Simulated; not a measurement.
# HfGe2, a composed functional: a self-consistent calculation at fixed positions

Program: an electronic-structure code (development build), plane waves with its own PAW datasets. The cell is a known structure type with other elements put in, at an estimated volume. It was generated, and needn't be a real material.

## Input

Lengths are in Å, energies in eV and positions fractional. Keys for the starting density, mixing and convergence are left out.

```yaml
crystal:
  lattice:
    - [3.752043, 0.0, 0.0]
    - [-1.876022, 3.249365, 0.0]
    - [0.0, 0.0, 4.158316]
  atoms:
    - { symbol: Hf, position: [0.0, 0.0, 0.0] }
    - { symbol: Ge, position: [0.3333, 0.6667, 0.5] }
    - { symbol: Ge, position: [0.6666, 0.3333, 0.5] }
kpoints:
  mp_grid: { grid: [6, 6, 4], shift: [0.0, 0.0, 0.5] }
magnetization:
  spin_polarized: false
scf:
  occupations: { method: fermi_dirac }
  lower_state_search: "off"
hamiltonian:
  pseudopotentials: { kind: paw }
  xc: { exchange: slater, correlation: pbe }
basis:
  ecutwfc: 420
```

## Result

- Free energy: -23752.3691 eV per cell, -7917.4564 eV per atom (its zero depends on the PAW datasets)
- Energy extrapolated to zero smearing: -23752.3317 eV per cell
- Valence electrons: 54
- k-points at the start of the run: 26
- Spin: not polarised

Electrons near each atom are the smooth valence density's integral over a sphere (radii in Å: Hf 1.40, Ge 1.40). The spheres may overlap, only waves up to 11 Å⁻¹ are summed, and the values aren't ionic charges.

| Atom | Electrons |
|---|---|
| Hf 1 | 23.97 |
| Ge 2 | 13.86 |
| Ge 3 | 13.86 |

Long-wave Fourier components of the smooth valence density, as its integral over the cell times exp(-iG·r), in electrons:

| h k l | d, Å | Re | Im |
|---|---|---|---|
| 0 0 1 | 4.158 | -1.95 | 0.00 |
| 0 1 0 | 3.249 | 8.11 | 0.00 |
| 1 0 0 | 3.249 | 8.10 | 0.00 |
| 1 -1 0 | 3.249 | 8.10 | 0.00 |
| 0 1 1 | 2.560 | 24.1 | 0.00 |
| 0 1 -1 | 2.560 | 24.1 | 0.00 |
| 1 0 1 | 2.560 | 24.1 | 0.00 |
| 1 0 -1 | 2.560 | 24.1 | 0.00 |
| 1 -1 1 | 2.560 | 24.1 | 0.00 |
| 1 -1 -1 | 2.560 | 24.1 | 0.00 |
| 0 0 2 | 2.079 | 27.7 | 0.00 |
| 1 -2 0 | 1.876 | 25.0 | 0.00 |
| 1 1 0 | 1.876 | 25.0 | 0.00 |
| 2 -1 0 | 1.876 | 25.0 | 0.01 |

This state isn't known to be the ground state.
